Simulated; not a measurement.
# SbN2Th2, revPBE: a self-consistent calculation at fixed positions

Program: an electronic-structure code (development build), plane waves with its own PAW datasets. The cell is a known structure type with other elements put in, then strained and with its atoms displaced. It was generated, and needn't be a real material.

## Input

Lengths are in Å, energies in eV and positions fractional. Keys for the starting density, mixing and convergence are left out.

```yaml
crystal:
  lattice:
    - [0.073948, 3.896544, 0.057031]
    - [4.043068, 0.073948, 0.004286]
    - [2.051345, 1.889937, -6.786285]
  atoms:
    - { symbol: Sb, position: [0.005046, 0.014828, 0.996254] }
    - { symbol: "N", position: [0.241535, 0.706774, 0.508718] }
    - { symbol: "N", position: [0.756976, 0.260389, 0.507278] }
    - { symbol: Th, position: [0.331356, 0.338213, 0.307001] }
    - { symbol: Th, position: [0.668226, 0.643931, 0.674592] }
kpoints:
  mp_grid: { grid: [5, 5, 3], shift: [0.5, 0.0, 0.0] }
magnetization:
  spin_polarized: false
scf:
  occupations: { method: fermi_dirac }
  lower_state_search: "off"
hamiltonian:
  pseudopotentials: { kind: paw }
  xc: revpbe
basis:
  ecutwfc: 420
```

## Result

- Free energy: -33760.9627 eV per cell, -6752.1925 eV per atom (its zero depends on the PAW datasets)
- Energy extrapolated to zero smearing: -33760.9291 eV per cell
- Valence electrons: 49
- k-points at the start of the run: 38
- Spin: not polarised

Electrons near each atom are the smooth valence density's integral over a sphere (radii in Å: Sb 1.40, N 1.02, Th 1.40). The spheres may overlap, only waves up to 11 Å⁻¹ are summed, and the values aren't ionic charges.

| Atom | Electrons |
|---|---|
| Sb 1 | 13.13 |
| N 2 | 5.01 |
| N 3 | 5.00 |
| Th 4 | 8.65 |
| Th 5 | 8.85 |

Long-wave Fourier components of the smooth valence density, as its integral over the cell times exp(-iG·r), in electrons:

| h k l | d, Å | Re | Im |
|---|---|---|---|
| 0 0 1 | 6.815 | -3.82 | 0.39 |
| 0 1 0 | 3.876 | 2.58 | -1.49 |
| 0 1 1 | 3.873 | 6.04 | -1.41 |
| 1 0 0 | 3.772 | 5.47 | -0.30 |
| 1 0 1 | 3.716 | 3.50 | -0.51 |
| 0 0 2 | 3.407 | 11.0 | -1.11 |
| 0 1 -1 | 3.021 | 17.8 | -0.84 |
| 0 1 2 | 3.017 | 15.5 | 0.90 |
| 1 0 -1 | 2.999 | 16.2 | -0.92 |
| 1 0 2 | 2.916 | 16.0 | 0.91 |
| 1 1 1 | 2.857 | 8.82 | -0.44 |
| 1 -1 0 | 2.753 | 8.13 | 0.79 |
| 1 1 0 | 2.656 | 11.5 | -0.50 |
| 1 1 2 | 2.615 | 11.7 | -0.92 |

This state isn't known to be the ground state.
